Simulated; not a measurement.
# Rh4Tm2, PBE: a self-consistent calculation at fixed positions

Program: an electronic-structure code (development build), plane waves with its own PAW datasets. The cell matches entry 1523512 of the Crystallography Open Database, at 0.989 times its volume per atom.

## Input

Lengths are in Å, energies in eV and positions fractional. Keys for the starting density, mixing and convergence are left out.

```yaml
crystal:
  lattice:
    - [0.0, 3.69377863, 3.69377863]
    - [3.69377863, 0.0, 3.69377863]
    - [3.69377863, 3.69377863, 0.0]
  atoms:
    - { symbol: Rh, position: [0.625, 0.625, 0.625], spin: -4.0 }
    - { symbol: Rh, position: [0.125, 0.625, 0.625], spin: 4.0 }
    - { symbol: Rh, position: [0.625, 0.625, 0.125], spin: 4.0 }
    - { symbol: Rh, position: [0.625, 0.125, 0.625], spin: 4.0 }
    - { symbol: Tm, position: [0.0, 0.0, 0.0], spin: 4.17 }
    - { symbol: Tm, position: [0.25, 0.25, 0.25], spin: 4.17 }
kpoints:
  mp_grid: { grid: [4, 4, 4], shift: [0.0, 0.0, 0.0] }
magnetization:
  spin_polarized: true
scf:
  occupations: { method: gaussian, width: 0.114 }
  lower_state_search: "off"
hamiltonian:
  pseudopotentials: { kind: paw }
  xc: pbe
basis:
  ecutwfc: 420
```

## Result

- Free energy: -51437.9790 eV per cell, -8572.9965 eV per atom (its zero depends on the PAW datasets)
- Valence electrons: 114
- Spin: collinear
- Total spin moment of the cell: about 3.3 μB

Electrons near each atom are the smooth valence density's integral over a sphere (radii in Å: Rh 1.40, Tm 1.40). The spheres may overlap, only waves up to 11 Å⁻¹ are summed, and the values aren't ionic charges. The spin moments are the program's own, from other spheres that don't overlap.

| Atom | Electrons | Spin moment, μB |
|---|---|---|
| Rh 1 | 16.50 | 0.09 |
| Rh 2 | 16.51 | 0.07 |
| Rh 3 | 16.51 | 0.07 |
| Rh 4 | 16.51 | 0.07 |
| Tm 5 | 20.93 | 1.51 |
| Tm 6 | 20.93 | 1.51 |

Long-wave Fourier components of the smooth valence density, as its integral over the cell times exp(-iG·r), in electrons:

| h k l | d, Å | Re | Im |
|---|---|---|---|
| 0 0 1 | 4.265 | -0.37 | 0.37 |
| 0 1 0 | 4.265 | -0.37 | 0.37 |
| 1 0 0 | 4.265 | -0.37 | 0.37 |
| 1 1 1 | 4.265 | -0.37 | -0.37 |
| 0 1 -1 | 2.612 | 28.7 | 0.00 |
| 1 0 -1 | 2.612 | 28.7 | 0.00 |
| 1 1 2 | 2.612 | 28.7 | 0.00 |
| 1 2 1 | 2.612 | 28.7 | 0.00 |
| 1 -1 0 | 2.612 | 28.7 | 0.00 |
| 2 1 1 | 2.612 | 28.7 | 0.00 |
| 0 1 2 | 2.227 | 23.8 | 23.8 |
| 0 2 1 | 2.227 | 23.8 | 23.8 |
| 1 0 2 | 2.227 | 23.8 | 23.8 |
| 1 1 -1 | 2.227 | 23.8 | -23.8 |

This state isn't known to be the ground state. An open f shell has many self-consistent states, and a run often ends in a higher one.
